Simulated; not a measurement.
# Nb2I4, r2SCAN: a self-consistent calculation at fixed positions

Program: an electronic-structure code (development build), plane waves with its own PAW datasets. The cell is a known structure type with other elements put in, then strained and with its atoms displaced. It was generated, and needn't be a real material.

## Input

Lengths are in Å, energies in eV and positions fractional. Keys for the starting density, mixing and convergence are left out.

```yaml
crystal:
  lattice:
    - [4.044125, -0.0825, 0.017293]
    - [-2.09351, 3.683512, -0.01731]
    - [0.092606, -0.053573, 23.142274]
  atoms:
    - { symbol: Nb, position: [0.636907, 0.301552, 0.243015] }
    - { symbol: Nb, position: [0.33159, 0.828733, 0.741524] }
    - { symbol: I, position: [0.904265, 0.005253, 0.16412] }
    - { symbol: I, position: [0.925764, 0.943383, 0.342645] }
    - { symbol: I, position: [0.089176, 0.0924, 0.667798] }
    - { symbol: I, position: [0.976303, 0.00989, 0.848872] }
kpoints:
  mp_grid: { grid: [5, 5, 1], shift: [0.0, 0.0, 0.0] }
magnetization:
  spin_polarized: false
scf:
  occupations: { method: fermi_dirac }
  lower_state_search: "off"
hamiltonian:
  pseudopotentials: { kind: paw }
  xc: r2scan
basis:
  ecutwfc: 500
```

## Result

- Free energy: -39237.2294 eV per cell, -6539.5382 eV per atom (its zero depends on the PAW datasets)
- Energy extrapolated to zero smearing: -39237.0884 eV per cell
- Valence electrons: 94
- k-points at the start of the run: 13
- Spin: not polarised

Electrons near each atom are the smooth valence density's integral over a sphere (radii in Å: Nb 1.40, I 1.40). The spheres may overlap, only waves up to 11 Å⁻¹ are summed, and the values aren't ionic charges.

| Atom | Electrons |
|---|---|
| Nb 1 | 10.90 |
| Nb 2 | 11.02 |
| I 3 | 15.11 |
| I 4 | 15.03 |
| I 5 | 15.18 |
| I 6 | 15.02 |

Long-wave Fourier components of the smooth valence density, as its integral over the cell times exp(-iG·r), in electrons:

| h k l | d, Å | Re | Im |
|---|---|---|---|
| 0 0 1 | 23.142 | 0.77 | -0.17 |
| 0 0 2 | 11.571 | -52.2 | -0.21 |
| 0 0 3 | 7.714 | 0.74 | 0.76 |
| 0 0 4 | 5.785 | -15.7 | 9.49 |
| 0 0 5 | 4.628 | -4.38 | 0.24 |
| 0 0 6 | 3.857 | 29.7 | -15.3 |
| 0 1 0 | 3.640 | 45.3 | -3.99 |
| 0 1 -1 | 3.598 | 6.91 | -5.55 |
| 1 -1 0 | 3.595 | 31.7 | 4.03 |
| 0 1 1 | 3.593 | -3.75 | 4.68 |
| 1 -1 1 | 3.558 | -2.39 | 1.59 |
| 1 -1 -1 | 3.547 | 1.60 | 5.94 |
| 0 1 -2 | 3.477 | -10.8 | 0.43 |
| 1 0 0 | 3.475 | 31.4 | 6.27 |

This state isn't known to be the ground state.
